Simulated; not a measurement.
# F6B2Sc2, r2SCAN: a self-consistent calculation at fixed positions

Program: an electronic-structure code (development build), plane waves with its own PAW datasets. The cell is a known structure type with other elements put in, then strained and with its atoms displaced. It was generated, and needn't be a real material.

## Input

Lengths are in Å, energies in eV and positions fractional. Keys for the starting density, mixing and convergence are left out.

```yaml
crystal:
  lattice:
    - [4.921777, -0.006129, 0.00618]
    - [-2.466196, 4.295169, 0.012171]
    - [-2.456036, 1.452647, 5.274385]
  atoms:
    - { symbol: F, position: [0.956795, 0.753707, 0.745082] }
    - { symbol: F, position: [0.24705, 0.467316, 0.748685] }
    - { symbol: F, position: [0.540165, 0.022936, 0.760556] }
    - { symbol: F, position: [0.041727, 0.259292, 0.24798] }
    - { symbol: F, position: [0.749762, 0.542202, 0.24579] }
    - { symbol: F, position: [0.462557, 0.971538, 0.22741] }
    - { symbol: B, position: [0.233222, 0.748002, 0.75153] }
    - { symbol: B, position: [0.764812, 0.230163, 0.260248] }
    - { symbol: Sc, position: [0.989459, 0.992093, 0.990878] }
    - { symbol: Sc, position: [0.508408, 0.500799, 0.498378] }
kpoints:
  mp_grid: { grid: [5, 4, 4], shift: [0.5, 0.0, 0.0] }
magnetization:
  spin_polarized: false
scf:
  occupations: { method: fermi_dirac }
  lower_state_search: "off"
hamiltonian:
  pseudopotentials: { kind: paw }
  xc: r2scan
basis:
  ecutwfc: 500
```

## Result

- Free energy: -9448.7179 eV per cell, -944.8718 eV per atom (its zero depends on the PAW datasets)
- Energy extrapolated to zero smearing: -9448.5228 eV per cell
- Valence electrons: 70
- k-points at the start of the run: 42
- Spin: not polarised

Electrons near each atom are the smooth valence density's integral over a sphere (radii in Å: F 0.96, B 1.15, Sc 1.40). The spheres may overlap, only waves up to 11 Å⁻¹ are summed, and the values aren't ionic charges.

| Atom | Electrons |
|---|---|
| F 1 | 6.93 |
| F 2 | 6.87 |
| F 3 | 6.87 |
| F 4 | 6.93 |
| F 5 | 6.83 |
| F 6 | 6.88 |
| B 7 | 5.04 |
| B 8 | 5.01 |
| Sc 9 | 9.79 |
| Sc 10 | 9.70 |

Long-wave Fourier components of the smooth valence density, as its integral over the cell times exp(-iG·r), in electrons:

| h k l | d, Å | Re | Im |
|---|---|---|---|
| 0 0 1 | 5.272 | 1.04 | 0.47 |
| 0 1 0 | 4.135 | 0.26 | 1.03 |
| 1 -1 -1 | 4.128 | -0.57 | 0.17 |
| 1 0 0 | 4.124 | 0.47 | 1.13 |
| 0 1 1 | 3.784 | 5.51 | 1.22 |
| 1 -1 0 | 3.758 | 5.40 | 0.59 |
| 1 0 -1 | 3.745 | 4.43 | -0.71 |
| 1 0 1 | 2.908 | 18.6 | 0.40 |
| 1 -1 -2 | 2.905 | 20.3 | -1.95 |
| 0 1 -1 | 2.898 | 21.7 | -0.33 |
| 0 0 2 | 2.636 | -19.6 | -0.52 |
| 0 1 2 | 2.555 | 0.90 | 0.03 |
| 1 -1 1 | 2.541 | -1.52 | 0.62 |
| 1 0 -2 | 2.534 | 0.09 | -0.32 |

This state isn't known to be the ground state.
